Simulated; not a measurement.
# Si2Cu2Lu2, RPBE: a self-consistent calculation at fixed positions

Program: an electronic-structure code (development build), plane waves with its own PAW datasets. The cell is strained, with displaced atoms. It was generated, and needn't be a real material.

## Input

Lengths are in Å, energies in eV and positions fractional. Keys for the starting density, mixing and convergence are left out.

```yaml
crystal:
  lattice:
    - [2.038229, 3.560163, -0.001264]
    - [-2.032995, 3.557141, -0.019205]
    - [0.030584, -0.020145, 7.027654]
  atoms:
    - { symbol: Si, position: [0.343359, 0.319675, 0.756421] }
    - { symbol: Si, position: [0.612862, 0.707497, 0.258358] }
    - { symbol: Cu, position: [0.265987, 0.420238, 0.269903] }
    - { symbol: Cu, position: [0.623388, 0.633124, 0.747941] }
    - { symbol: Lu, position: [0.984656, 0.009032, 0.022514] }
    - { symbol: Lu, position: [0.996635, 0.023083, 0.514733] }
kpoints:
  mp_grid: { grid: [5, 5, 3], shift: [0.5, 0.0, 0.5] }
magnetization:
  spin_polarized: false
scf:
  occupations: { method: fermi_dirac }
  lower_state_search: "off"
hamiltonian:
  pseudopotentials: { kind: paw }
  xc: rpbe
basis:
  ecutwfc: 420
```

## Result

- Free energy: -44030.8511 eV per cell, -7338.4752 eV per atom (its zero depends on the PAW datasets)
- Energy extrapolated to zero smearing: -44030.8171 eV per cell
- Valence electrons: 96
- k-points at the start of the run: 38
- Spin: not polarised

Electrons near each atom are the smooth valence density's integral over a sphere (radii in Å: Si 1.40, Cu 1.40, Lu 1.40). The spheres may overlap, only waves up to 11 Å⁻¹ are summed, and the values aren't ionic charges.

| Atom | Electrons |
|---|---|
| Si 1 | 3.71 |
| Si 2 | 3.64 |
| Cu 3 | 18.95 |
| Cu 4 | 18.96 |
| Lu 5 | 22.93 |
| Lu 6 | 23.00 |

Long-wave Fourier components of the smooth valence density, as the integral over the cell of the density times exp(-iG·r), in electrons:

| h k l | d, Å | Re | Im |
|---|---|---|---|
| 0 0 1 | 7.027 | -2.65 | -0.97 |
| 1 1 0 | 3.559 | 29.2 | -2.91 |
| 1 0 0 | 3.536 | 22.5 | -2.73 |
| 0 1 0 | 3.531 | 12.0 | 0.42 |
| 0 0 2 | 3.514 | 2.52 | -4.96 |
| 1 1 -1 | 3.182 | -25.9 | -2.74 |
| 0 1 -1 | 3.169 | 17.4 | 0.30 |
| 1 1 1 | 3.167 | 27.3 | 5.66 |
| 1 0 1 | 3.165 | -22.9 | -6.82 |
| 1 0 -1 | 3.153 | 23.2 | 12.7 |
| 0 1 1 | 3.142 | -13.8 | 4.09 |
| 1 1 -2 | 2.507 | 39.0 | 8.50 |
| 0 1 -2 | 2.504 | 48.7 | 3.00 |
| 1 0 2 | 2.498 | 44.8 | -1.82 |

This state isn't known to be the ground state.
